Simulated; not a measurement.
# Gd2O4Rb2, r2SCAN: a self-consistent calculation at fixed positions

Program: an electronic-structure code (development build), plane waves with its own PAW datasets. The cell is strained, with displaced atoms. It was generated, and needn't be a real material.

## Input

Lengths are in Å, energies in eV and positions fractional. Keys for the starting density, mixing and convergence are left out.

```yaml
crystal:
  lattice:
    - [5.258477, 3.034312, 0.045368]
    - [-1.752639, 3.033989, 0.002992]
    - [-1.713756, 1.040133, 6.437806]
  atoms:
    - { symbol: Gd, position: [0.239829, 0.313886, 0.498417] }
    - { symbol: Gd, position: [0.767723, 0.74217, 0.533473] }
    - { symbol: O, position: [0.099114, 0.669341, 0.705607] }
    - { symbol: O, position: [0.603195, 0.107985, 0.663585] }
    - { symbol: O, position: [0.40155, 0.903122, 0.32024] }
    - { symbol: O, position: [0.92435, 0.334724, 0.326065] }
    - { symbol: Rb, position: [0.007824, 0.967599, 0.999169] }
    - { symbol: Rb, position: [0.532529, 0.499007, 0.023364] }
kpoints:
  mp_grid: { grid: [3, 5, 3], shift: [0.5, 0.5, 0.0] }
magnetization:
  spin_polarized: false
scf:
  occupations: { method: fermi_dirac, width: 0.0136 }
  lower_state_search: standard
hamiltonian:
  pseudopotentials: { kind: paw }
  xc: r2scan
basis:
  ecutwfc: 500
```

## Result

- Free energy: -27516.8350 eV per cell, -3439.6044 eV per atom (its zero depends on the PAW datasets)
- Energy extrapolated to zero smearing: -27516.8318 eV per cell
- Valence electrons: 78
- k-points at the start of the run: 23
- Spin: not polarised

Electrons near each atom are the smooth valence density's integral over a sphere (radii in Å: Gd 1.40, O 0.95, Rb 1.40). The spheres may overlap, only waves up to 11 Å⁻¹ are summed, and the values aren't ionic charges.

| Atom | Electrons |
|---|---|
| Gd 1 | 15.98 |
| Gd 2 | 16.07 |
| O 3 | 5.71 |
| O 4 | 5.73 |
| O 5 | 5.65 |
| O 6 | 5.71 |
| Rb 7 | 7.55 |
| Rb 8 | 7.52 |

Long-wave Fourier components of the smooth valence density, as its integral over the cell times exp(-iG·r), in electrons:

| h k l | d, Å | Re | Im |
|---|---|---|---|
| 0 0 1 | 6.443 | -26.0 | 2.15 |
| 1 0 0 | 6.011 | 3.32 | 0.42 |
| 1 0 -1 | 4.740 | 1.77 | -0.85 |
| 1 0 1 | 4.116 | -4.45 | 1.99 |
| 0 1 1 | 3.382 | -2.13 | 1.64 |
| 0 1 0 | 3.380 | -2.16 | 1.66 |
| 0 0 2 | 3.222 | 17.9 | -4.75 |
| 1 0 -2 | 3.022 | -5.56 | -1.30 |
| 2 0 0 | 3.006 | -5.67 | -1.79 |
| 1 -1 -1 | 2.996 | -8.50 | -6.61 |
| 1 1 0 | 2.993 | -14.5 | 4.05 |
| 1 1 1 | 2.902 | 12.5 | -5.20 |
| 1 -1 0 | 2.901 | 10.1 | 1.43 |
| 2 0 -1 | 2.884 | 10.3 | 0.76 |

This state isn't known to be the ground state.
